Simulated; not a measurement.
# Tl3S3As, r2SCAN: a self-consistent calculation at fixed positions

Program: an electronic-structure code (development build), plane waves with its own PAW datasets. The cell is a known structure type with other elements put in, then strained and with its atoms displaced. It was generated, and needn't be a real material.

## Input

Lengths are in Å, energies in eV and positions fractional. Keys for the starting density, mixing and convergence are left out.

```yaml
crystal:
  lattice:
    - [4.72815, 2.73426, 2.249952]
    - [-4.934744, 2.936322, 2.437641]
    - [0.071694, -5.46414, 2.09504]
  atoms:
    - { symbol: Tl, position: [0.147666, 0.213404, 0.587202] }
    - { symbol: Tl, position: [0.557088, 0.228162, 0.178751] }
    - { symbol: Tl, position: [0.245645, 0.662825, 0.249193] }
    - { symbol: S, position: [0.667486, 0.679153, 0.061396] }
    - { symbol: S, position: [0.025223, 0.654167, 0.680598] }
    - { symbol: S, position: [0.59035, 0.007212, 0.675102] }
    - { symbol: As, position: [0.712104, 0.743022, 0.71483] }
kpoints:
  mp_grid: { grid: [4, 4, 4], shift: [0.5, 0.0, 0.5] }
magnetization:
  spin_polarized: false
scf:
  occupations: { method: fermi_dirac }
  lower_state_search: "off"
hamiltonian:
  pseudopotentials: { kind: paw }
  xc: r2scan
basis:
  ecutwfc: 500
```

## Result

- Free energy: -41958.0459 eV per cell, -5994.0066 eV per atom (its zero depends on the PAW datasets)
- Energy extrapolated to zero smearing: -41958.0324 eV per cell
- Valence electrons: 72
- k-points at the start of the run: 32
- Spin: not polarised

Electrons near each atom are the smooth valence density's integral over a sphere (radii in Å: Tl 1.40, S 1.32, As 1.40). The spheres may overlap, only waves up to 11 Å⁻¹ are summed, and the values aren't ionic charges.

| Atom | Electrons |
|---|---|
| Tl 1 | 11.15 |
| Tl 2 | 11.18 |
| Tl 3 | 11.30 |
| S 4 | 5.30 |
| S 5 | 5.41 |
| S 6 | 5.61 |
| As 7 | 14.69 |

Long-wave Fourier components of the smooth valence density, as its integral over the cell times exp(-iG·r), in electrons:

| h k l | d, Å | Re | Im |
|---|---|---|---|
| 0 1 0 | 5.464 | -2.36 | 9.42 |
| 1 0 0 | 5.213 | -7.84 | 3.40 |
| 0 0 1 | 5.096 | -6.70 | 4.81 |
| 0 1 -1 | 4.878 | 5.19 | -3.41 |
| 1 -1 0 | 4.826 | 5.49 | 1.91 |
| 1 0 -1 | 4.712 | 4.00 | -1.42 |
| 1 1 -1 | 3.630 | -4.92 | 29.4 |
| 1 -1 -1 | 3.510 | 0.15 | -24.5 |
| 1 -1 1 | 3.498 | -10.4 | 13.0 |
| 1 1 0 | 3.200 | -12.1 | 4.60 |
| 0 1 1 | 3.131 | -10.2 | 6.91 |
| 1 0 1 | 3.078 | -18.8 | 11.9 |
| 0 2 -1 | 2.981 | 5.95 | 2.90 |
| 1 -2 0 | 2.935 | 7.84 | -2.44 |

This state isn't known to be the ground state.
